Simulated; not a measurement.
# BeCu, a composed functional: a self-consistent calculation at fixed positions

Program: an electronic-structure code (development build), plane waves with its own PAW datasets. The cell is a known structure type with other elements put in, at an estimated volume. It was generated, and needn't be a real material.

## Input

Lengths are in Å, energies in eV and positions fractional. Keys for the starting density, mixing and convergence are left out.

```yaml
crystal:
  lattice:
    - [0.0, 2.187358, 2.187358]
    - [2.187358, 0.0, 2.187358]
    - [2.187358, 2.187358, 0.0]
  atoms:
    - { symbol: Be, position: [0.0, 0.0, 0.0] }
    - { symbol: Cu, position: [0.25, 0.25, 0.25], spin: 1.0 }
kpoints:
  mp_grid: { grid: [4, 4, 4], shift: [0, 0, 0] }
magnetization:
  spin_polarized: true
scf:
  occupations: { method: fermi_dirac }
hamiltonian:
  pseudopotentials: { kind: paw }
  xc:
    exchange: pbe
    correlation: pbe
    exx: { coeff: 0.274, omega: 0.213 }
basis:
  ecutwfc: 420
```

## Result

The hybrid ran on the mesh above. Its free energy and density were then corrected to a 7×7×7 mesh, by adding the change that a PBE run showed between the two meshes.

- Free energy: -6713.6940 eV per cell, -3356.8470 eV per atom (its zero depends on the PAW datasets)
- Valence electrons: 21
- k-points at the start of the run: 8
- Spin: collinear
- Total spin moment of the cell: about 0.1 μB

Electrons near each atom are the smooth valence density's integral over a sphere (radii in Å: Be 1.31, Cu 1.40). The spheres may overlap, only waves up to 11 Å⁻¹ are summed, and the values aren't ionic charges. The spin moments are the program's own, from other spheres that don't overlap.

| Atom | Electrons | Spin moment, μB |
|---|---|---|
| Be 1 | 3.39 | 0.02 |
| Cu 2 | 19.10 | 0.01 |

Long-wave Fourier components of the smooth valence density, as the integral over the cell of the density times exp(-iG·r), in electrons:

| h k l | d, Å | Re | Im |
|---|---|---|---|
| 0 0 1 | 2.526 | 0.32 | -13.3 |
| 0 1 0 | 2.526 | 0.32 | -13.3 |
| 1 0 0 | 2.526 | 0.32 | -13.3 |
| 1 1 1 | 2.526 | 0.32 | 13.3 |
| 0 1 1 | 2.187 | -12.0 | 0.00 |
| 1 0 1 | 2.187 | -12.0 | 0.00 |
| 1 1 0 | 2.187 | -12.0 | 0.00 |
| 0 1 -1 | 1.547 | 8.87 | 0.00 |
| 1 0 -1 | 1.547 | 8.87 | 0.00 |
| 1 1 2 | 1.547 | 8.87 | 0.00 |
| 1 2 1 | 1.547 | 8.87 | 0.00 |
| 1 -1 0 | 1.547 | 8.87 | 0.00 |
| 2 1 1 | 1.547 | 8.87 | 0.00 |
| 0 1 2 | 1.319 | -0.09 | 7.23 |

This state isn't known to be the ground state. The atoms' spin moments are those before the correction to the finer mesh.
